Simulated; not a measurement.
# O6LaSr2Re, LDA: a self-consistent calculation at fixed positions

Program: an electronic-structure code (development build), plane waves with its own PAW datasets. The cell is a known structure type with other elements put in, at an estimated volume. It was generated, and needn't be a real material.

## Input

Lengths are in Å, energies in eV and positions fractional. Keys for the starting density, mixing and convergence are left out.

```yaml
crystal:
  lattice:
    - [0.0, 4.230164, 4.230164]
    - [4.230164, 0.0, 4.230164]
    - [4.230164, 4.230164, 0.0]
  atoms:
    - { symbol: O, position: [0.75, 0.25, 0.25] }
    - { symbol: O, position: [0.25, 0.75, 0.25] }
    - { symbol: O, position: [0.25, 0.75, 0.75] }
    - { symbol: O, position: [0.75, 0.25, 0.75] }
    - { symbol: O, position: [0.25, 0.25, 0.75] }
    - { symbol: O, position: [0.75, 0.75, 0.25] }
    - { symbol: La, position: [0.5, 0.5, 0.5] }
    - { symbol: Sr, position: [0.25, 0.25, 0.25] }
    - { symbol: Sr, position: [0.75, 0.75, 0.75] }
    - { symbol: Re, position: [0.0, 0.0, 0.0], spin: 2.0 }
kpoints:
  mp_grid: { grid: [4, 4, 4], shift: [0.0, 0.0, 0.0] }
magnetization:
  spin_polarized: true
  magnetic_field: 12.0
scf:
  occupations: { method: fermi_dirac }
hamiltonian:
  pseudopotentials: { kind: paw }
  xc: lda
basis:
  ecutwfc: 420
```

## Result

- Free energy: -26910.6141 eV per cell, -2691.0614 eV per atom (its zero depends on the PAW datasets)
- Energy extrapolated to zero smearing: -26910.5450 eV per cell
- Valence electrons: 82
- k-points at the start of the run: 8
- Spin: collinear
- Total spin moment of the cell: about 1.8 μB

Electrons near each atom are the smooth valence density's integral over a sphere (radii in Å: O 0.95, La 1.40, Sr 1.40, Re 1.40). The spheres may overlap, only waves up to 11 Å⁻¹ are summed, and the values aren't ionic charges. The spin moments are the program's own, from other spheres that don't overlap.

| Atom | Electrons | Spin moment, μB |
|---|---|---|
| O 1 | 5.65 | 0.04 |
| O 2 | 5.65 | 0.04 |
| O 3 | 5.65 | 0.04 |
| O 4 | 5.65 | 0.04 |
| O 5 | 5.65 | 0.04 |
| O 6 | 5.65 | 0.04 |
| La 7 | 9.17 | 0.01 |
| Sr 8 | 7.92 | 0.01 |
| Sr 9 | 7.92 | 0.01 |
| Re 10 | 13.52 | 0.91 |

Long-wave Fourier components of the smooth valence density, as its integral over the cell times exp(-iG·r), in electrons:

| h k l | d, Å | Re | Im |
|---|---|---|---|
| 0 0 1 | 4.885 | 4.10 | 0.00 |
| 0 1 0 | 4.885 | 4.10 | 0.00 |
| 1 0 0 | 4.885 | 4.10 | 0.00 |
| 1 1 1 | 4.885 | 4.10 | 0.00 |
| 0 1 1 | 4.230 | 15.0 | 0.00 |
| 1 0 1 | 4.230 | 15.0 | 0.00 |
| 1 1 0 | 4.230 | 15.0 | 0.00 |
| 0 1 -1 | 2.991 | 12.3 | 0.00 |
| 1 0 -1 | 2.991 | 12.3 | 0.00 |
| 1 1 2 | 2.991 | 12.3 | 0.00 |
| 1 2 1 | 2.991 | 12.3 | 0.00 |
| 1 -1 0 | 2.991 | 12.3 | 0.00 |
| 2 1 1 | 2.991 | 12.3 | 0.00 |
| 0 1 2 | 2.551 | 3.61 | 0.00 |

This state isn't known to be the ground state.
